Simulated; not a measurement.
# In4Au4Ca2, PBEsol: a self-consistent calculation at fixed positions

Program: an electronic-structure code (development build), plane waves with its own PAW datasets. The cell is a known structure type with other elements put in, at an estimated volume. It was generated, and needn't be a real material.

## Input

Lengths are in Å, energies in eV and positions fractional. Keys for the starting density, mixing and convergence are left out.

```yaml
crystal:
  lattice:
    - [4.133918, 0.0, 0.0]
    - [-2.066959, 3.580082, 0.0]
    - [0.0, 0.0, 17.664972]
  atoms:
    - { symbol: In, position: [0.33333, 0.66667, 0.17198] }
    - { symbol: In, position: [0.66667, 0.33333, 0.67198] }
    - { symbol: In, position: [0.33333, 0.66667, 0.32802] }
    - { symbol: In, position: [0.66667, 0.33333, 0.82802] }
    - { symbol: Au, position: [0.33333, 0.66667, 0.60362] }
    - { symbol: Au, position: [0.66667, 0.33333, 0.10362] }
    - { symbol: Au, position: [0.33333, 0.66667, 0.89638] }
    - { symbol: Au, position: [0.66667, 0.33333, 0.39638] }
    - { symbol: Ca, position: [0.0, 0.0, 0.0] }
    - { symbol: Ca, position: [0.0, 0.0, 0.5] }
kpoints:
  mp_grid: { grid: [5, 5, 1], shift: [0.0, 0.0, 0.0] }
magnetization:
  spin_polarized: false
scf:
  occupations: { method: gaussian, width: 0.0149 }
  lower_state_search: "off"
hamiltonian:
  pseudopotentials: { kind: paw }
  xc: pbesol
basis:
  ecutwfc: 420
```

## Result

- Free energy: -77719.8276 eV per cell, -7771.9828 eV per atom (its zero depends on the PAW datasets)
- Energy extrapolated to zero smearing: -77719.8264 eV per cell
- Valence electrons: 148
- k-points at the start of the run: 5
- Spin: not polarised

Electrons near each atom are the smooth valence density's integral over a sphere (radii in Å: In 1.40, Au 1.40, Ca 1.40). The spheres may overlap, only waves up to 11 Å⁻¹ are summed, and the values aren't ionic charges.

| Atom | Electrons |
|---|---|
| In 1 | 11.55 |
| In 2 | 11.55 |
| In 3 | 11.55 |
| In 4 | 11.55 |
| Au 5 | 17.96 |
| Au 6 | 17.96 |
| Au 7 | 17.96 |
| Au 8 | 17.96 |
| Ca 9 | 8.46 |
| Ca 10 | 8.46 |

Long-wave Fourier components of the smooth valence density, as its integral over the cell times exp(-iG·r), in electrons:

| h k l | d, Å | Re | Im |
|---|---|---|---|
| 0 0 2 | 8.832 | 10.4 | 0.00 |
| 0 0 4 | 4.416 | -52.1 | 0.00 |
| 0 1 0 | 3.580 | -31.4 | 0.00 |
| 1 0 0 | 3.580 | -31.4 | 0.00 |
| 1 -1 0 | 3.580 | -31.4 | 0.00 |
| 0 1 1 | 3.509 | -1.67 | 0.00 |
| 0 1 -1 | 3.509 | 1.67 | 0.00 |
| 1 0 1 | 3.509 | 1.67 | 0.00 |
| 1 0 -1 | 3.509 | -1.67 | 0.00 |
| 1 -1 1 | 3.509 | -1.67 | 0.00 |
| 1 -1 -1 | 3.509 | 1.67 | 0.00 |
| 0 1 2 | 3.318 | 14.4 | 0.00 |
| 0 1 -2 | 3.318 | 14.4 | 0.00 |
| 1 0 2 | 3.318 | 14.4 | 0.00 |

This state isn't known to be the ground state.
